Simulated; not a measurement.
# LaAs, r2SCAN: a self-consistent calculation at fixed positions

Program: an electronic-structure code (development build), plane waves with its own PAW datasets. The cell is a known structure type with other elements put in, at an estimated volume. It was generated, and needn't be a real material.

## Input

Lengths are in Å, energies in eV and positions fractional. Keys for the starting density, mixing and convergence are left out.

```yaml
crystal:
  lattice:
    - [0.0, 2.959872, 2.959872]
    - [2.959872, 0.0, 2.959872]
    - [2.959872, 2.959872, 0.0]
  atoms:
    - { symbol: La, position: [0.0, 0.0, 0.0] }
    - { symbol: As, position: [0.5, 0.5, 0.5] }
kpoints:
  mp_grid: { grid: [5, 5, 5], shift: [0.0, 0.0, 0.0] }
magnetization:
  spin_polarized: false
scf:
  occupations: { method: fermi_dirac }
  lower_state_search: "off"
hamiltonian:
  pseudopotentials: { kind: paw }
  xc: r2scan
basis:
  ecutwfc: 500
```

## Result

- Free energy: -11132.6409 eV per cell, -5566.3205 eV per atom (its zero depends on the PAW datasets)
- Energy extrapolated to zero smearing: -11132.6310 eV per cell
- Valence electrons: 26
- k-points at the start of the run: 10
- Spin: not polarised

Electrons near each atom are the smooth valence density's integral over a sphere (radii in Å: La 1.40, As 1.40). The spheres may overlap, only waves up to 11 Å⁻¹ are summed, and the values aren't ionic charges.

| Atom | Electrons |
|---|---|
| La 1 | 8.25 |
| As 2 | 14.38 |

Long-wave Fourier components of the smooth valence density, as its integral over the cell times exp(-iG·r), in electrons:

| h k l | d, Å | Re | Im |
|---|---|---|---|
| 0 0 1 | 3.418 | -6.14 | 0.00 |
| 0 1 0 | 3.418 | -6.14 | 0.00 |
| 1 0 0 | 3.418 | -6.14 | 0.00 |
| 1 1 1 | 3.418 | -6.14 | 0.00 |
| 0 1 1 | 2.960 | 14.0 | 0.00 |
| 1 0 1 | 2.960 | 14.0 | 0.00 |
| 1 1 0 | 2.960 | 14.0 | 0.00 |
| 0 1 -1 | 2.093 | 9.10 | 0.00 |
| 1 0 -1 | 2.093 | 9.10 | 0.00 |
| 1 1 2 | 2.093 | 9.10 | 0.00 |
| 1 2 1 | 2.093 | 9.10 | 0.00 |
| 1 -1 0 | 2.093 | 9.10 | 0.00 |
| 2 1 1 | 2.093 | 9.10 | 0.00 |
| 0 1 2 | 1.785 | -5.40 | 0.00 |

This state isn't known to be the ground state.
